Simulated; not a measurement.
# Pt2Ge2La, HSE06: a self-consistent calculation at fixed positions

Program: an electronic-structure code (development build), plane waves with its own PAW datasets. The cell is a known structure type with other elements put in, at an estimated volume. It was generated, and needn't be a real material.

## Input

Lengths are in Å, energies in eV and positions fractional. Keys for the starting density, mixing and convergence are left out.

```yaml
crystal:
  lattice:
    - [0.0, 4.278745, 0.0]
    - [4.278745, 0.0, 0.0]
    - [2.139373, 2.139373, -5.120109]
  atoms:
    - { symbol: Pt, position: [0.75, 0.25, 0.5] }
    - { symbol: Pt, position: [0.25, 0.75, 0.5] }
    - { symbol: Ge, position: [0.37, 0.37, 0.26] }
    - { symbol: Ge, position: [0.63, 0.63, 0.74] }
    - { symbol: La, position: [0.0, 0.0, 0.0] }
kpoints:
  mp_grid: { grid: [3, 3, 2], shift: [0, 0, 0] }
magnetization:
  spin_polarized: false
scf:
  occupations: { method: fermi_dirac }
hamiltonian:
  pseudopotentials: { kind: paw }
  xc: hse06
basis:
  ecutwfc: 420
```

## Result

The hybrid ran on the mesh above. Its free energy and density were then corrected to a 5×5×4 mesh, by adding the change that a PBE run showed between the two meshes.

- Free energy: -39901.3917 eV per cell, -7980.2783 eV per atom (its zero depends on the PAW datasets)
- Valence electrons: 75
- k-points at the start of the run: 8
- Spin: not polarised

Electrons near each atom are the smooth valence density's integral over a sphere (radii in Å: Pt 1.40, Ge 1.40, La 1.40). The spheres may overlap, only waves up to 11 Å⁻¹ are summed, and the values aren't ionic charges.

| Atom | Electrons |
|---|---|
| Pt 1 | 17.27 |
| Pt 2 | 17.27 |
| Ge 3 | 13.38 |
| Ge 4 | 13.38 |
| La 5 | 8.16 |

Long-wave Fourier components of the smooth valence density, as its integral over the cell times exp(-iG·r), in electrons:

| h k l | d, Å | Re | Im |
|---|---|---|---|
| 0 0 1 | 5.120 | -24.1 | 0.00 |
| 0 1 0 | 3.948 | -9.29 | 0.00 |
| 0 1 1 | 3.948 | -9.30 | 0.00 |
| 1 0 0 | 3.948 | -9.29 | 0.00 |
| 1 0 1 | 3.948 | -9.30 | 0.00 |
| 1 1 1 | 3.026 | 1.35 | 0.00 |
| 1 -1 0 | 3.026 | 1.34 | 0.00 |
| 0 1 -1 | 2.668 | 17.0 | 0.00 |
| 1 0 2 | 2.668 | 17.0 | 0.00 |
| 1 0 -1 | 2.668 | 17.0 | 0.00 |
| 0 1 2 | 2.668 | 17.0 | 0.00 |
| 1 1 0 | 2.605 | 20.6 | 0.00 |
| 1 1 2 | 2.605 | 20.7 | 0.00 |
| 1 -1 1 | 2.605 | 20.6 | 0.00 |

This state isn't known to be the ground state.
